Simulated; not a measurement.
# Ca8H8Cl8, a composed functional: a self-consistent calculation at fixed positions

Program: an electronic-structure code (development build), plane waves with its own PAW datasets. The cell is a crystal's, with a point defect. It was generated, and needn't be a real material.

## Input

Lengths are in Å, energies in eV and positions fractional. Keys for the starting density, mixing and convergence are left out.

```yaml
crystal:
  lattice:
    - [7.536597, 3.813004, 0.198019]
    - [-0.052674, 7.731357, 0.107371]
    - [0.128574, 0.095647, 6.971036]
  atoms:
    - { symbol: Ca, position: [0.003739, 0.244659, 0.158063] }
    - { symbol: Ca, position: [0.995343, 0.739861, 0.151719] }
    - { symbol: Ca, position: [0.522722, 0.003284, 0.131827] }
    - { symbol: Ca, position: [0.488698, 0.498096, 0.135052] }
    - { symbol: Ca, position: [0.228156, 0.382312, 0.846862] }
    - { symbol: Ca, position: [0.260665, 0.869493, 0.85029] }
    - { symbol: Ca, position: [0.742267, 0.129525, 0.85621] }
    - { symbol: Ca, position: [0.733274, 0.623111, 0.852998] }
    - { symbol: H, position: [0.999437, 0.009013, 0.996248] }
    - { symbol: H, position: [0.996443, 0.49594, 0.993836] }
    - { symbol: H, position: [0.480154, 0.270209, 0.99423] }
    - { symbol: H, position: [0.484874, 0.748644, 0.012848] }
    - { symbol: H, position: [0.250622, 0.105916, 0.993282] }
    - { symbol: Cl, position: [0.266763, 0.63679, 0.998895] }
    - { symbol: H, position: [0.751349, 0.390755, 0.999698] }
    - { symbol: H, position: [0.744624, 0.877885, 0.981827] }
    - { symbol: H, position: [0.989205, 0.2494, 0.694946] }
    - { symbol: Cl, position: [0.989282, 0.748703, 0.706746] }
    - { symbol: Cl, position: [0.509761, 0.993713, 0.697261] }
    - { symbol: Cl, position: [0.505852, 0.493339, 0.67316] }
    - { symbol: Cl, position: [0.253761, 0.368901, 0.30547] }
    - { symbol: Cl, position: [0.246625, 0.876465, 0.311325] }
    - { symbol: Cl, position: [0.748897, 0.127396, 0.285718] }
    - { symbol: Cl, position: [0.761328, 0.625222, 0.316762] }
kpoints:
  mp_grid: { grid: [3, 3, 3], shift: [0.0, 0.0, 0.0] }
magnetization:
  spin_polarized: false
scf:
  occupations: { method: fermi_dirac, width: 0.0902 }
  lower_state_search: "off"
hamiltonian:
  pseudopotentials: { kind: paw }
  xc:
    exchange: { pbe: { weight: 1.0, kappa: 0.652, mu: 0.1009 } }
    correlation: pbe
basis:
  ecutwfc: 420
```

## Result

- Free energy: -22832.3287 eV per cell, -951.3470 eV per atom (its zero depends on the PAW datasets)
- Energy extrapolated to zero smearing: -22832.3287 eV per cell
- Valence electrons: 144
- k-points at the start of the run: 14
- Spin: not polarised

Electrons near each atom are the smooth valence density's integral over a sphere (radii in Å: Ca 1.40, H 0.66, Cl 1.28). The spheres may overlap, only waves up to 11 Å⁻¹ are summed, and the values aren't ionic charges.

| Atom | Electrons |
|---|---|
| Ca 1 | 8.52 |
| Ca 2 | 8.70 |
| Ca 3 | 8.58 |
| Ca 4 | 9.23 |
| Ca 5 | 8.63 |
| Ca 6 | 9.06 |
| Ca 7 | 8.53 |
| Ca 8 | 8.56 |
| H 9 | 0.67 |
| H 10 | 0.69 |
| H 11 | 0.70 |
| H 12 | 0.70 |
| H 13 | 0.68 |
| Cl 14 | 7.03 |
| H 15 | 0.69 |
| H 16 | 0.71 |
| H 17 | 0.53 |
| Cl 18 | 6.22 |
| Cl 19 | 6.21 |
| Cl 20 | 6.21 |
| Cl 21 | 6.22 |
| Cl 22 | 6.20 |
| Cl 23 | 6.23 |
| Cl 24 | 6.20 |

Long-wave Fourier components of the smooth valence density, as the integral over the cell of the density times exp(-iG·r), in electrons:

| h k l | d, Å | Re | Im |
|---|---|---|---|
| 1 0 0 | 7.558 | -6.21 | -3.64 |
| 0 0 1 | 6.965 | 39.8 | -4.16 |
| 0 1 0 | 6.922 | -4.32 | 8.93 |
| 1 1 0 | 6.841 | 3.09 | 8.79 |
| 1 0 1 | 5.221 | -0.32 | -9.71 |
| 1 0 -1 | 5.028 | -0.10 | 2.26 |
| 1 1 1 | 4.986 | 1.71 | 1.95 |
| 0 1 1 | 4.929 | -7.29 | 1.55 |
| 0 1 -1 | 4.891 | 3.43 | 2.08 |
| 1 1 -1 | 4.782 | 5.51 | 3.07 |
| 1 -1 0 | 4.249 | -3.59 | 1.00 |
| 2 1 0 | 4.193 | -1.70 | -1.85 |
| 1 2 0 | 3.864 | 0.29 | 0.50 |
| 2 0 0 | 3.779 | -7.18 | -2.03 |

This state isn't known to be the ground state.
